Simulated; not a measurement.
# K2La2Ti2O8, PBE: a self-consistent calculation at fixed positions

Program: an electronic-structure code (development build), plane waves with its own PAW datasets. The cell is a slab in vacuum. It was generated, and needn't be a real material.

## Input

Lengths are in Å, energies in eV and positions fractional. Keys for the starting density, mixing and convergence are left out.

```yaml
crystal:
  lattice:
    - [3.882823, 0.0, 0.0]
    - [-0.051695, 4.056543, 0.0]
    - [0.0, 0.0, 27.08405462]
  atoms:
    - { symbol: K, position: [0.250282, 0.281876, 0.29344121] }
    - { symbol: K, position: [0.759442, 0.705929, 0.70332197] }
    - { symbol: La, position: [0.219876, 0.238338, 0.44699199] }
    - { symbol: La, position: [0.738758, 0.719277, 0.54869729] }
    - { symbol: Ti, position: [0.735769, 0.789139, 0.36398328] }
    - { symbol: Ti, position: [0.255289, 0.204766, 0.63185473] }
    - { symbol: O, position: [0.762083, 0.223742, 0.37846327] }
    - { symbol: O, position: [0.27157, 0.750782, 0.38434115] }
    - { symbol: O, position: [0.224273, 0.777603, 0.61232204] }
    - { symbol: O, position: [0.740202, 0.230805, 0.61852679] }
    - { symbol: O, position: [0.22105, 0.246965, 0.70655879] }
    - { symbol: O, position: [0.770777, 0.769144, 0.29501257] }
    - { symbol: O, position: [0.211503, 0.247435, 0.53035278] }
    - { symbol: O, position: [0.723136, 0.713056, 0.4673196] }
kpoints:
  mp_grid: { grid: [5, 5, 1], shift: [0.5, 0.0, 0.0] }
magnetization:
  spin_polarized: false
scf:
  occupations: { method: fermi_dirac }
hamiltonian:
  pseudopotentials: { kind: paw }
  xc: pbe
basis:
  ecutwfc: 420
efield:
  axis: 3
  dipole_correction: true
  amplitude: 0.119
```

## Result

- Free energy: -25134.0891 eV per cell, -1795.2921 eV per atom (its zero depends on the PAW datasets)
- Energy extrapolated to zero smearing: -25134.0889 eV per cell
- Valence electrons: 112
- k-points at the start of the run: 13
- Spin: not polarised

Electrons near each atom are the smooth valence density's integral over a sphere (radii in Å: K 1.40, La 1.40, Ti 1.40, O 0.95). The spheres may overlap, only waves up to 11 Å⁻¹ are summed, and the values aren't ionic charges.

| Atom | Electrons |
|---|---|
| K 1 | 7.86 |
| K 2 | 7.87 |
| La 3 | 8.19 |
| La 4 | 8.21 |
| Ti 5 | 11.85 |
| Ti 6 | 11.61 |
| O 7 | 5.71 |
| O 8 | 5.70 |
| O 9 | 5.71 |
| O 10 | 5.70 |
| O 11 | 5.50 |
| O 12 | 5.58 |
| O 13 | 5.60 |
| O 14 | 5.62 |

Long-wave Fourier components of the smooth valence density, as its integral over the cell times exp(-iG·r), in electrons:

| h k l | d, Å | Re | Im |
|---|---|---|---|
| 0 0 1 | 27.084 | -74.2 | -0.78 |
| 0 0 2 | 13.542 | 2.54 | 0.41 |
| 0 0 3 | 9.028 | 32.5 | 0.71 |
| 0 0 4 | 6.771 | -18.1 | -1.31 |
| 0 0 5 | 5.417 | -2.66 | 0.94 |
| 0 0 6 | 4.514 | 1.99 | -0.05 |
| 0 1 0 | 4.056 | 2.95 | -0.25 |
| 0 1 1 | 4.012 | 6.97 | -0.71 |
| 0 1 -1 | 4.012 | -11.8 | 0.45 |
| 0 1 2 | 3.886 | -12.7 | 0.59 |
| 0 1 -2 | 3.886 | 12.5 | 0.56 |
| 1 0 0 | 3.882 | 2.17 | 0.29 |
| 0 0 7 | 3.869 | 2.01 | -0.94 |
| 1 0 1 | 3.843 | 8.15 | 1.43 |

This state isn't known to be the ground state.
